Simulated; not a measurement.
# SiO6SbBa2, a composed functional: a self-consistent calculation at fixed positions

Program: an electronic-structure code (development build), plane waves with its own PAW datasets. The cell is a known structure type with other elements put in, at an estimated volume. It was generated, and needn't be a real material.

## Input

Lengths are in Å, energies in eV and positions fractional. Keys for the starting density, mixing and convergence are left out.

```yaml
crystal:
  lattice:
    - [0.0, 4.169035, 4.169035]
    - [4.169035, 0.0, 4.169035]
    - [4.169035, 4.169035, 0.0]
  atoms:
    - { symbol: Si, position: [0.5, 0.5, 0.5] }
    - { symbol: O, position: [0.765, 0.235, 0.235] }
    - { symbol: O, position: [0.235, 0.765, 0.235] }
    - { symbol: O, position: [0.235, 0.765, 0.765] }
    - { symbol: O, position: [0.765, 0.235, 0.765] }
    - { symbol: O, position: [0.235, 0.235, 0.765] }
    - { symbol: O, position: [0.765, 0.765, 0.235] }
    - { symbol: Sb, position: [0.0, 0.0, 0.0] }
    - { symbol: Ba, position: [0.25, 0.25, 0.25] }
    - { symbol: Ba, position: [0.75, 0.75, 0.75] }
kpoints:
  mp_grid: { grid: [2, 2, 2], shift: [0, 0, 0] }
magnetization:
  spin_polarized: false
scf:
  occupations: { method: methfessel_paxton, width: 0.0277 }
hamiltonian:
  pseudopotentials: { kind: paw }
  xc: { exchange: pbe, correlation: pbe, exx: { coeff: 0.261 } }
basis:
  ecutwfc: 420
```

## Result

The hybrid ran on the mesh above. Its free energy and density were then corrected to a 4×4×4 mesh, by adding the change that a PBE run showed between the two meshes.

- Free energy: -22439.4886 eV per cell, -2243.9489 eV per atom (its zero depends on the PAW datasets)
- Valence electrons: 75
- k-points at the start of the run: 3
- Spin: not polarised

Electrons near each atom are the smooth valence density's integral over a sphere (radii in Å: Si 1.40, O 0.95, Sb 1.40, Ba 1.40). The spheres may overlap, only waves up to 11 Å⁻¹ are summed, and the values aren't ionic charges.

| Atom | Electrons |
|---|---|
| Si 1 | 2.83 |
| O 2 | 5.72 |
| O 3 | 5.72 |
| O 4 | 5.72 |
| O 5 | 5.72 |
| O 6 | 5.72 |
| O 7 | 5.72 |
| Sb 8 | 14.15 |
| Ba 9 | 7.34 |
| Ba 10 | 7.34 |

Long-wave Fourier components of the smooth valence density, as its integral over the cell times exp(-iG·r), in electrons:

| h k l | d, Å | Re | Im |
|---|---|---|---|
| 0 0 1 | 4.814 | 12.5 | 0.00 |
| 0 1 0 | 4.814 | 12.5 | 0.00 |
| 1 0 0 | 4.814 | 12.5 | 0.00 |
| 1 1 1 | 4.814 | 12.5 | 0.00 |
| 0 1 1 | 4.169 | 12.3 | 0.00 |
| 1 0 1 | 4.169 | 12.3 | 0.00 |
| 1 1 0 | 4.169 | 12.3 | 0.00 |
| 1 2 1 | 2.948 | 7.26 | 0.00 |
| 2 1 1 | 2.948 | 7.26 | 0.00 |
| 0 1 -1 | 2.948 | 7.26 | 0.00 |
| 1 0 -1 | 2.948 | 7.26 | 0.00 |
| 1 1 2 | 2.948 | 7.26 | 0.00 |
| 1 -1 0 | 2.948 | 7.26 | 0.00 |
| 0 1 2 | 2.514 | 6.35 | 0.00 |

This state isn't known to be the ground state.
